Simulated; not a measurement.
# In2O6B2, ωPBEh: a self-consistent calculation at fixed positions

Program: an electronic-structure code (development build), plane waves with its own PAW datasets. The cell is strained, with displaced atoms. It was generated, and needn't be a real material.

## Input

Lengths are in Å, energies in eV and positions fractional. Keys for the starting density, mixing and convergence are left out.

```yaml
crystal:
  lattice:
    - [2.403279, 4.16064, -0.005521]
    - [-2.420779, 4.170744, -0.005589]
    - [-2.414873, 1.386767, 5.133139]
  atoms:
    - { symbol: In, position: [0.993271, 0.985899, 0.979474] }
    - { symbol: In, position: [0.491276, 0.018661, 0.472226] }
    - { symbol: O, position: [0.920461, 0.815096, 0.725174] }
    - { symbol: O, position: [0.236904, 0.246212, 0.738753] }
    - { symbol: O, position: [0.513809, 0.531469, 0.71003] }
    - { symbol: O, position: [0.077409, 0.197012, 0.249907] }
    - { symbol: O, position: [0.768487, 0.805388, 0.256128] }
    - { symbol: O, position: [0.443519, 0.501817, 0.253257] }
    - { symbol: B, position: [0.279122, 0.475582, 0.754876] }
    - { symbol: B, position: [0.783222, 0.456041, 0.258085] }
kpoints:
  mp_grid: { grid: [3, 3, 2], shift: [0, 0, 0] }
magnetization:
  spin_polarized: false
scf:
  occupations: { method: fermi_dirac, width: 0.0342 }
hamiltonian:
  pseudopotentials: { kind: paw }
  xc: wpbeh
basis:
  ecutwfc: 420
```

## Result

The hybrid ran on the mesh above. Its free energy and density were then corrected to a 5×5×4 mesh, by adding the change that a PBE run showed between the two meshes.

- Free energy: -14917.7768 eV per cell, -1491.7777 eV per atom (its zero depends on the PAW datasets)
- Valence electrons: 68
- k-points at the start of the run: 10
- Spin: not polarised

Electrons near each atom are the smooth valence density's integral over a sphere (radii in Å: In 1.40, O 0.95, B 1.15). The spheres may overlap, only waves up to 11 Å⁻¹ are summed, and the values aren't ionic charges.

| Atom | Electrons |
|---|---|
| In 1 | 11.56 |
| In 2 | 12.05 |
| O 3 | 5.82 |
| O 4 | 6.02 |
| O 5 | 6.00 |
| O 6 | 5.97 |
| O 7 | 5.80 |
| O 8 | 5.84 |
| B 9 | 5.58 |
| B 10 | 4.02 |

Long-wave Fourier components of the smooth valence density, as the integral over the cell of the density times exp(-iG·r), in electrons:

| h k l | d, Å | Re | Im |
|---|---|---|---|
| 0 0 1 | 5.135 | -2.97 | -0.61 |
| 0 1 1 | 4.035 | 0.15 | -0.50 |
| 1 1 0 | 4.024 | -1.16 | 4.01 |
| 1 0 0 | 4.021 | 0.16 | -1.46 |
| 0 1 0 | 3.678 | 9.90 | -0.20 |
| 1 0 -1 | 3.667 | 11.8 | -1.19 |
| 1 1 1 | 3.660 | 9.21 | 2.46 |
| 1 1 -1 | 2.832 | 19.0 | -1.83 |
| 0 1 2 | 2.831 | 19.8 | 5.61 |
| 1 0 1 | 2.826 | 19.1 | 1.80 |
| 0 0 2 | 2.567 | -12.9 | 0.75 |
| 0 1 -1 | 2.482 | 1.45 | 1.85 |
| 1 0 -2 | 2.479 | -0.20 | 0.95 |
| 1 1 2 | 2.474 | 1.47 | -2.23 |

This state isn't known to be the ground state.
